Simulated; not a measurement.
# Ag2Sn4I2, r2SCAN: a self-consistent calculation at fixed positions

Program: an electronic-structure code (development build), plane waves with its own PAW datasets. The cell is a known structure type with other elements put in, at an estimated volume. It was generated, and needn't be a real material.

## Input

Lengths are in Å, energies in eV and positions fractional. Keys for the starting density, mixing and convergence are left out.

```yaml
crystal:
  lattice:
    - [4.441735, 0.0, 0.0]
    - [0.0, 4.441735, 0.0]
    - [0.0, 0.0, 11.465922]
  atoms:
    - { symbol: Ag, position: [0.75, 0.25, 0.0] }
    - { symbol: Ag, position: [0.25, 0.75, 0.0] }
    - { symbol: Sn, position: [0.25, 0.25, 0.1747] }
    - { symbol: Sn, position: [0.75, 0.75, 0.8253] }
    - { symbol: I, position: [0.25, 0.25, 0.7293] }
    - { symbol: I, position: [0.75, 0.75, 0.2707] }
    - { symbol: Sn, position: [0.75, 0.25, 0.5] }
    - { symbol: Sn, position: [0.25, 0.75, 0.5] }
kpoints:
  mp_grid: { grid: [4, 4, 2], shift: [0.0, 0.0, 0.5] }
magnetization:
  spin_polarized: false
scf:
  occupations: { method: fermi_dirac, width: 0.0154 }
  lower_state_search: "off"
hamiltonian:
  pseudopotentials: { kind: paw }
  xc: r2scan
basis:
  ecutwfc: 500
```

## Result

- Free energy: -54416.3225 eV per cell, -6802.0403 eV per atom (its zero depends on the PAW datasets)
- Energy extrapolated to zero smearing: -54416.3182 eV per cell
- Valence electrons: 128
- k-points at the start of the run: 6
- Spin: not polarised

Electrons near each atom are the smooth valence density's integral over a sphere (radii in Å: Ag 1.40, Sn 1.40, I 1.40). The spheres may overlap, only waves up to 11 Å⁻¹ are summed, and the values aren't ionic charges.

| Atom | Electrons |
|---|---|
| Ag 1 | 18.01 |
| Ag 2 | 18.01 |
| Sn 3 | 12.07 |
| Sn 4 | 12.07 |
| I 5 | 15.06 |
| I 6 | 15.06 |
| Sn 7 | 12.10 |
| Sn 8 | 12.10 |

Long-wave Fourier components of the smooth valence density, as its integral over the cell times exp(-iG·r), in electrons:

| h k l | d, Å | Re | Im |
|---|---|---|---|
| 0 0 1 | 11.466 | 18.1 | 0.00 |
| 0 0 2 | 5.733 | 15.6 | 0.00 |
| 0 1 1 | 4.142 | 6.93 | 0.00 |
| 0 1 -1 | 4.142 | -6.93 | 0.00 |
| 1 0 1 | 4.142 | 6.93 | 0.00 |
| 1 0 -1 | 4.142 | -6.93 | 0.00 |
| 0 0 3 | 3.822 | -0.12 | 0.00 |
| 0 1 2 | 3.511 | -20.7 | 0.00 |
| 0 1 -2 | 3.511 | 20.7 | 0.00 |
| 1 0 2 | 3.511 | -20.7 | 0.00 |
| 1 0 -2 | 3.511 | 20.7 | 0.00 |
| 1 1 0 | 3.141 | 4.83 | 0.00 |
| 1 -1 0 | 3.141 | -4.83 | 0.00 |
| 1 1 1 | 3.029 | 4.36 | 0.00 |

This state isn't known to be the ground state.
